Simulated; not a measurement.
# KSb2O6, PBE: a self-consistent calculation at fixed positions

Program: an electronic-structure code (development build), plane waves with its own PAW datasets. The cell is a known structure type with other elements put in, then strained and with its atoms displaced. It was generated, and needn't be a real material.

## Input

Lengths are in Å, energies in eV and positions fractional. Keys for the starting density, mixing and convergence are left out.

```yaml
crystal:
  lattice:
    - [2.683633, 4.648651, 0.001267]
    - [-2.69742, 4.656611, 0.005337]
    - [-0.004143, 0.00388, 5.43551]
  atoms:
    - { symbol: K, position: [0.994383, 0.996765, 0.996816] }
    - { symbol: Sb, position: [0.317181, 0.355416, 0.498281] }
    - { symbol: Sb, position: [0.669137, 0.654107, 0.494687] }
    - { symbol: O, position: [0.374922, 0.619131, 0.295132] }
    - { symbol: O, position: [0.99072, 0.360272, 0.311122] }
    - { symbol: O, position: [0.607816, 0.02198, 0.318734] }
    - { symbol: O, position: [0.002543, 0.626263, 0.712345] }
    - { symbol: O, position: [0.610437, 0.378821, 0.705279] }
    - { symbol: O, position: [0.406148, 0.981685, 0.695821] }
kpoints:
  mp_grid: { grid: [4, 4, 4], shift: [0.0, 0.5, 0.5] }
magnetization:
  spin_polarized: false
scf:
  occupations: { method: fermi_dirac }
  lower_state_search: "off"
hamiltonian:
  pseudopotentials: { kind: paw }
  xc: pbe
basis:
  ecutwfc: 420
```

## Result

- Free energy: -17907.4329 eV per cell, -1989.7148 eV per atom (its zero depends on the PAW datasets)
- Energy extrapolated to zero smearing: -17907.3193 eV per cell
- Valence electrons: 75
- k-points at the start of the run: 32
- Spin: not polarised

Electrons near each atom are the smooth valence density's integral over a sphere (radii in Å: K 1.40, Sb 1.40, O 0.95). The spheres may overlap, only waves up to 11 Å⁻¹ are summed, and the values aren't ionic charges.

| Atom | Electrons |
|---|---|
| K 1 | 7.90 |
| Sb 2 | 13.97 |
| Sb 3 | 13.87 |
| O 4 | 5.74 |
| O 5 | 5.73 |
| O 6 | 5.67 |
| O 7 | 5.68 |
| O 8 | 5.69 |
| O 9 | 5.65 |

Long-wave Fourier components of the smooth valence density, as its integral over the cell times exp(-iG·r), in electrons:

| h k l | d, Å | Re | Im |
|---|---|---|---|
| 0 0 1 | 5.436 | -27.5 | 0.09 |
| 0 1 0 | 4.664 | -11.0 | 0.06 |
| 1 1 0 | 4.653 | -7.39 | 0.81 |
| 1 0 0 | 4.652 | -9.15 | 0.05 |
| 0 1 1 | 3.543 | 16.2 | 0.61 |
| 1 1 1 | 3.537 | 15.2 | -0.28 |
| 0 1 -1 | 3.536 | 19.0 | 0.33 |
| 1 0 -1 | 3.535 | 17.0 | 0.34 |
| 1 0 1 | 3.533 | 16.0 | 0.11 |
| 1 1 -1 | 3.532 | 17.7 | 1.29 |
| 0 0 2 | 2.718 | 1.15 | 2.45 |
| 1 2 0 | 2.691 | 7.98 | -0.01 |
| 1 -1 0 | 2.691 | 7.77 | 1.63 |
| 2 1 0 | 2.684 | 10.5 | 0.08 |

This state isn't known to be the ground state.
